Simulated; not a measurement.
# O6Cr2, revPBE: a self-consistent calculation at fixed positions

Program: an electronic-structure code (development build), plane waves with its own PAW datasets. The cell is strained, with displaced atoms. It was generated, and needn't be a real material.

## Input

Lengths are in Å, energies in eV and positions fractional. Keys for the starting density, mixing and convergence are left out.

```yaml
crystal:
  lattice:
    - [2.43428553, 4.23870686, 0.01596943]
    - [2.30289754, -4.16517442, 0.05097997]
    - [-0.08028616, 0.0234972, -5.5686327]
  atoms:
    - { symbol: O, position: [0.14616571, 0.4612482, 0.74782223] }
    - { symbol: O, position: [0.46198683, 0.14120951, 0.25141062] }
    - { symbol: Cr, position: [0.90207907, 0.10123665, 0.74508017], spin: 3.0 }
    - { symbol: Cr, position: [0.09932658, 0.89891153, 0.25015547], spin: 3.0 }
    - { symbol: O, position: [0.8839885, 0.87804542, 0.99840512] }
    - { symbol: O, position: [0.88829353, 0.88631772, 0.50213039] }
    - { symbol: O, position: [0.6565807, 0.20821769, 0.74774644] }
    - { symbol: O, position: [0.20757176, 0.66246732, 0.252273] }
kpoints:
  mp_grid: { grid: [4, 5, 3], shift: [0.5, 0.0, 0.5] }
magnetization:
  spin_polarized: true
scf:
  occupations: { method: gaussian, width: 0.0868 }
hamiltonian:
  pseudopotentials: { kind: paw }
  xc: revpbe
basis:
  ecutwfc: 420
```

## Result

- Free energy: -10168.9141 eV per cell, -1271.1143 eV per atom (its zero depends on the PAW datasets)
- Energy extrapolated to zero smearing: -10168.9141 eV per cell
- Valence electrons: 64
- k-points at the start of the run: 30
- Spin: collinear, with every site's spin moment under 0.01 μB

Electrons near each atom are the smooth valence density's integral over a sphere (radii in Å: O 0.95, Cr 1.40). The spheres may overlap, only waves up to 11 Å⁻¹ are summed, and the values aren't ionic charges.

| Atom | Electrons |
|---|---|
| O 1 | 5.83 |
| O 2 | 5.77 |
| Cr 3 | 17.60 |
| Cr 4 | 17.57 |
| O 5 | 5.78 |
| O 6 | 5.85 |
| O 7 | 5.77 |
| O 8 | 5.89 |

Long-wave Fourier components of the smooth valence density, as its integral over the cell times exp(-iG·r), in electrons:

| h k l | d, Å | Re | Im |
|---|---|---|---|
| 0 0 1 | 5.567 | -0.65 | 0.14 |
| 1 -1 0 | 4.200 | 3.01 | -0.43 |
| 1 0 0 | 4.181 | 22.0 | 0.76 |
| 0 1 0 | 4.070 | 21.7 | 1.12 |
| 1 0 -1 | 3.377 | 17.0 | -3.75 |
| 1 -1 1 | 3.368 | -24.3 | -0.05 |
| 1 -1 -1 | 3.338 | 24.4 | -0.79 |
| 0 1 -1 | 3.332 | -17.9 | 4.20 |
| 1 0 1 | 3.310 | -17.5 | 3.72 |
| 0 1 1 | 3.241 | 16.9 | -3.32 |
| 0 0 2 | 2.783 | -25.8 | -0.61 |
| 2 -1 0 | 2.444 | 6.56 | 13.2 |
| 1 -2 0 | 2.378 | 5.38 | -13.1 |
| 1 1 0 | 2.367 | 15.5 | 17.1 |

This state isn't known to be the ground state.
